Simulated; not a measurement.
# Co5La, a composed functional: a self-consistent calculation at fixed positions

Program: an electronic-structure code (development build), plane waves with its own PAW datasets. The cell matches entry 1524765 of the Crystallography Open Database, at 0.998 times its volume per atom.

## Input

Lengths are in Å, energies in eV and positions fractional. Keys for the starting density, mixing and convergence are left out.

```yaml
crystal:
  lattice:
    - [2.553159, 4.422197, 0.0]
    - [-2.553159, 4.422197, 0.0]
    - [0.0, 0.0, 3.967915]
  atoms:
    - { symbol: Co, position: [0.3333, 0.3334, 0.0] }
    - { symbol: Co, position: [0.6666, 0.6667, 0.0] }
    - { symbol: La, position: [0.0, 0.0, 0.0] }
    - { symbol: Co, position: [0.5, 0.5, 0.5] }
    - { symbol: Co, position: [0.5, 0.0, 0.5] }
    - { symbol: Co, position: [0.0, 0.5, 0.5] }
kpoints:
  mp_grid: { grid: [4, 4, 5], shift: [0.0, 0.0, 0.5] }
magnetization:
  spin_polarized: false
scf:
  occupations: { method: gaussian, width: 0.0113 }
  lower_state_search: "off"
hamiltonian:
  pseudopotentials: { kind: paw }
  xc:
    exchange: { pbe: { weight: 1.0, kappa: 0.873, mu: 0.2179 } }
    correlation: lyp
basis:
  ecutwfc: 420
```

## Result

- Free energy: -31877.3140 eV per cell, -5312.8857 eV per atom (its zero depends on the PAW datasets)
- Energy extrapolated to zero smearing: -31877.3129 eV per cell
- Valence electrons: 96
- k-points at the start of the run: 21
- Spin: not polarised

Electrons near each atom are the smooth valence density's integral over a sphere (radii in Å: Co 1.39, La 1.40). The spheres may overlap, only waves up to 11 Å⁻¹ are summed, and the values aren't ionic charges.

| Atom | Electrons |
|---|---|
| Co 1 | 16.83 |
| Co 2 | 16.83 |
| La 3 | 8.37 |
| Co 4 | 16.83 |
| Co 5 | 16.83 |
| Co 6 | 16.83 |

Long-wave Fourier components of the smooth valence density, as its integral over the cell times exp(-iG·r), in electrons:

| h k l | d, Å | Re | Im |
|---|---|---|---|
| 0 1 0 | 4.422 | -22.7 | 0.00 |
| 1 0 0 | 4.422 | -22.7 | 0.00 |
| 1 1 0 | 4.422 | -22.7 | 0.00 |
| 0 0 1 | 3.968 | -8.17 | 0.00 |
| 0 1 1 | 2.953 | 3.91 | 0.00 |
| 0 1 -1 | 2.953 | 3.91 | 0.00 |
| 1 0 1 | 2.953 | 3.91 | 0.00 |
| 1 0 -1 | 2.953 | 3.91 | 0.00 |
| 1 1 1 | 2.953 | 3.92 | 0.00 |
| 1 1 -1 | 2.953 | 3.92 | 0.00 |
| 1 -1 0 | 2.553 | 14.3 | 0.01 |
| 1 2 0 | 2.553 | 14.3 | -0.01 |
| 2 1 0 | 2.553 | 14.3 | 0.01 |
| 0 2 0 | 2.211 | 22.7 | 0.01 |

This state isn't known to be the ground state.
